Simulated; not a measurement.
# Sr2H2I2, r2SCAN: a self-consistent calculation at fixed positions

Program: an electronic-structure code (development build), plane waves with its own PAW datasets. The cell is a known structure type with other elements put in, at an estimated volume, with no exact symmetry. It was generated, and needn't be a real material.

## Input

Lengths are in Å, energies in eV and positions fractional. Keys for the starting density, mixing and convergence are left out.

```yaml
crystal:
  lattice:
    - [4.33299932, -0.04170662, -0.01068219]
    - [-0.04170662, 4.36437638, -0.01785298]
    - [-0.02065017, -0.03451397, 8.44948024]
  atoms:
    - { symbol: Sr, position: [0.99749, 0.51974, 0.189768] }
    - { symbol: Sr, position: [0.473326, 0.016227, 0.79421] }
    - { symbol: H, position: [0.056808, 0.028021, 0.966491] }
    - { symbol: H, position: [0.499286, 0.485342, 0.996325] }
    - { symbol: I, position: [0.981959, 0.439471, 0.696787] }
    - { symbol: I, position: [0.504101, 0.952291, 0.282435] }
kpoints:
  mp_grid: { grid: [4, 4, 2], shift: [0.5, 0.0, 0.0] }
magnetization:
  spin_polarized: false
scf:
  occupations: { method: fermi_dirac }
  lower_state_search: "off"
hamiltonian:
  pseudopotentials: { kind: paw }
  xc: r2scan
basis:
  ecutwfc: 500
```

## Result

- Free energy: -22204.5163 eV per cell, -3700.7527 eV per atom (its zero depends on the PAW datasets)
- Energy extrapolated to zero smearing: -22204.5163 eV per cell
- Valence electrons: 56
- k-points at the start of the run: 16
- Spin: not polarised

Electrons near each atom are the smooth valence density's integral over a sphere (radii in Å: Sr 1.40, H 0.66, I 1.40). The spheres may overlap, only waves up to 11 Å⁻¹ are summed, and the values aren't ionic charges.

| Atom | Electrons |
|---|---|
| Sr 1 | 8.02 |
| Sr 2 | 8.05 |
| H 3 | 0.63 |
| H 4 | 0.62 |
| I 5 | 15.24 |
| I 6 | 15.24 |

Long-wave Fourier components of the smooth valence density, as its integral over the cell times exp(-iG·r), in electrons:

| h k l | d, Å | Re | Im |
|---|---|---|---|
| 0 0 1 | 8.449 | -0.63 | 0.01 |
| 0 1 0 | 4.364 | 0.37 | -1.12 |
| 1 0 0 | 4.332 | -0.06 | 0.48 |
| 0 0 2 | 4.225 | -29.9 | -3.43 |
| 0 1 -1 | 3.890 | -8.43 | 11.5 |
| 0 1 1 | 3.864 | 9.97 | -10.3 |
| 1 0 -1 | 3.863 | -1.13 | -13.7 |
| 1 0 1 | 3.847 | -0.90 | 11.4 |
| 1 -1 0 | 3.104 | -27.6 | 3.92 |
| 0 1 -2 | 3.048 | 0.70 | -15.9 |
| 1 1 0 | 3.045 | -26.7 | -7.78 |
| 1 0 -2 | 3.032 | 0.65 | 15.0 |
| 0 1 2 | 3.023 | -5.07 | 15.7 |
| 1 0 2 | 3.017 | 3.03 | -16.5 |

This state isn't known to be the ground state.
